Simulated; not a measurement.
# SrBi, r2SCAN: a self-consistent calculation at fixed positions

Program: an electronic-structure code (development build), plane waves with its own PAW datasets. The cell is a known structure type with other elements put in, at an estimated volume. It was generated, and needn't be a real material.

## Input

Lengths are in Å, energies in eV and positions fractional. Keys for the starting density, mixing and convergence are left out.

```yaml
crystal:
  lattice:
    - [4.061649, 0.0, 0.0]
    - [0.0, 4.061649, 0.0]
    - [0.0, 0.0, 4.061649]
  atoms:
    - { symbol: Sr, position: [0.0, 0.0, 0.0] }
    - { symbol: Bi, position: [0.5, 0.5, 0.5] }
kpoints:
  mp_grid: { grid: [5, 5, 5], shift: [0.0, 0.0, 0.0] }
magnetization:
  spin_polarized: false
scf:
  occupations: { method: fermi_dirac, width: 0.0991 }
  lower_state_search: "off"
hamiltonian:
  pseudopotentials: { kind: paw }
  xc: r2scan
basis:
  ecutwfc: 500
```

## Result

- Free energy: -15968.0400 eV per cell, -7984.0200 eV per atom (its zero depends on the PAW datasets)
- Energy extrapolated to zero smearing: -15968.0221 eV per cell
- Valence electrons: 25
- k-points at the start of the run: 10
- Spin: not polarised

Electrons near each atom are the smooth valence density's integral over a sphere (radii in Å: Sr 1.40, Bi 1.40). The spheres may overlap, only waves up to 11 Å⁻¹ are summed, and the values aren't ionic charges.

| Atom | Electrons |
|---|---|
| Sr 1 | 8.02 |
| Bi 2 | 12.94 |

Long-wave Fourier components of the smooth valence density, as its integral over the cell times exp(-iG·r), in electrons:

| h k l | d, Å | Re | Im |
|---|---|---|---|
| 0 0 1 | 4.062 | -4.26 | 0.00 |
| 0 1 0 | 4.062 | -4.26 | 0.00 |
| 1 0 0 | 4.062 | -4.26 | 0.00 |
| 0 1 1 | 2.872 | 11.9 | 0.00 |
| 0 1 -1 | 2.872 | 11.9 | 0.00 |
| 1 0 1 | 2.872 | 11.9 | 0.00 |
| 1 0 -1 | 2.872 | 11.9 | 0.00 |
| 1 1 0 | 2.872 | 11.9 | 0.00 |
| 1 -1 0 | 2.872 | 11.9 | 0.00 |
| 1 1 1 | 2.345 | -2.31 | 0.00 |
| 1 1 -1 | 2.345 | -2.31 | 0.00 |
| 1 -1 1 | 2.345 | -2.31 | 0.00 |
| 1 -1 -1 | 2.345 | -2.31 | 0.00 |
| 0 0 2 | 2.031 | 6.84 | 0.00 |

This state isn't known to be the ground state.
